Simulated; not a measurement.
# I6PdRb2, PBE: a self-consistent calculation at fixed positions

Program: an electronic-structure code (development build), plane waves with its own PAW datasets. The cell is strained, with displaced atoms. It was generated, and needn't be a real material.

## Input

Lengths are in Å, energies in eV and positions fractional. Keys for the starting density, mixing and convergence are left out.

```yaml
crystal:
  lattice:
    - [-0.042504, 5.920252, 5.581143]
    - [5.81321, -0.051229, 5.589868]
    - [5.506536, 5.622304, 0.255444]
  atoms:
    - { symbol: I, position: [0.770902, 0.266018, 0.235344] }
    - { symbol: I, position: [0.233593, 0.79311, 0.215735] }
    - { symbol: I, position: [0.220168, 0.793337, 0.736404] }
    - { symbol: I, position: [0.775168, 0.226479, 0.768737] }
    - { symbol: I, position: [0.208236, 0.215018, 0.782204] }
    - { symbol: I, position: [0.759869, 0.730467, 0.276215] }
    - { symbol: Pd, position: [0.053793, 0.976212, 0.960287] }
    - { symbol: Rb, position: [0.205286, 0.262395, 0.277941] }
    - { symbol: Rb, position: [0.80073, 0.703565, 0.751069] }
kpoints:
  mp_grid: { grid: [3, 3, 3], shift: [0.0, 0.0, 0.5] }
magnetization:
  spin_polarized: true
  magnetic_field: 333.68
scf:
  occupations: { method: fermi_dirac, width: 0.0787 }
hamiltonian:
  pseudopotentials: { kind: paw }
  xc: pbe
basis:
  ecutwfc: 420
```

## Result

- Free energy: -58588.5157 eV per cell, -6509.8351 eV per atom (its zero depends on the PAW datasets)
- Energy extrapolated to zero smearing: -58588.4774 eV per cell
- Valence electrons: 138
- k-points at the start of the run: 14
- Spin: collinear
- Total spin moment of the cell: about 0.1 μB

Electrons near each atom are the smooth valence density's integral over a sphere (radii in Å: I 1.40, Pd 1.40, Rb 1.40). The spheres may overlap, only waves up to 11 Å⁻¹ are summed, and the values aren't ionic charges. The spin moments are the program's own, from other spheres that don't overlap.

| Atom | Electrons | Spin moment, μB |
|---|---|---|
| I 1 | 15.04 | 0.02 |
| I 2 | 15.13 | 0.00 |
| I 3 | 15.25 | 0.00 |
| I 4 | 15.08 | 0.01 |
| I 5 | 15.40 | 0.01 |
| I 6 | 15.06 | 0.01 |
| Pd 7 | 17.86 | 0.01 |
| Rb 8 | 7.44 | 0.00 |
| Rb 9 | 7.44 | 0.00 |

Long-wave Fourier components of the smooth valence density, as its integral over the cell times exp(-iG·r), in electrons:

| h k l | d, Å | Re | Im |
|---|---|---|---|
| 0 1 0 | 6.644 | 23.6 | 1.47 |
| 1 0 0 | 6.624 | 33.2 | -4.74 |
| 1 1 1 | 6.580 | 22.0 | 1.55 |
| 0 0 1 | 6.183 | 19.8 | 4.06 |
| 1 0 1 | 5.784 | 31.5 | 0.45 |
| 0 1 1 | 5.668 | 30.2 | 8.01 |
| 1 1 0 | 5.449 | 31.3 | -18.6 |
| 1 -1 0 | 4.181 | -0.50 | -15.8 |
| 2 1 1 | 4.061 | 0.79 | -7.79 |
| 1 2 1 | 4.029 | 1.40 | 1.69 |
| 1 1 2 | 3.928 | -0.52 | 0.18 |
| 0 1 -1 | 3.878 | 1.93 | -11.8 |
| 1 0 -1 | 3.835 | -1.64 | -13.9 |
| 2 0 1 | 3.553 | 11.2 | -3.51 |

This state isn't known to be the ground state.
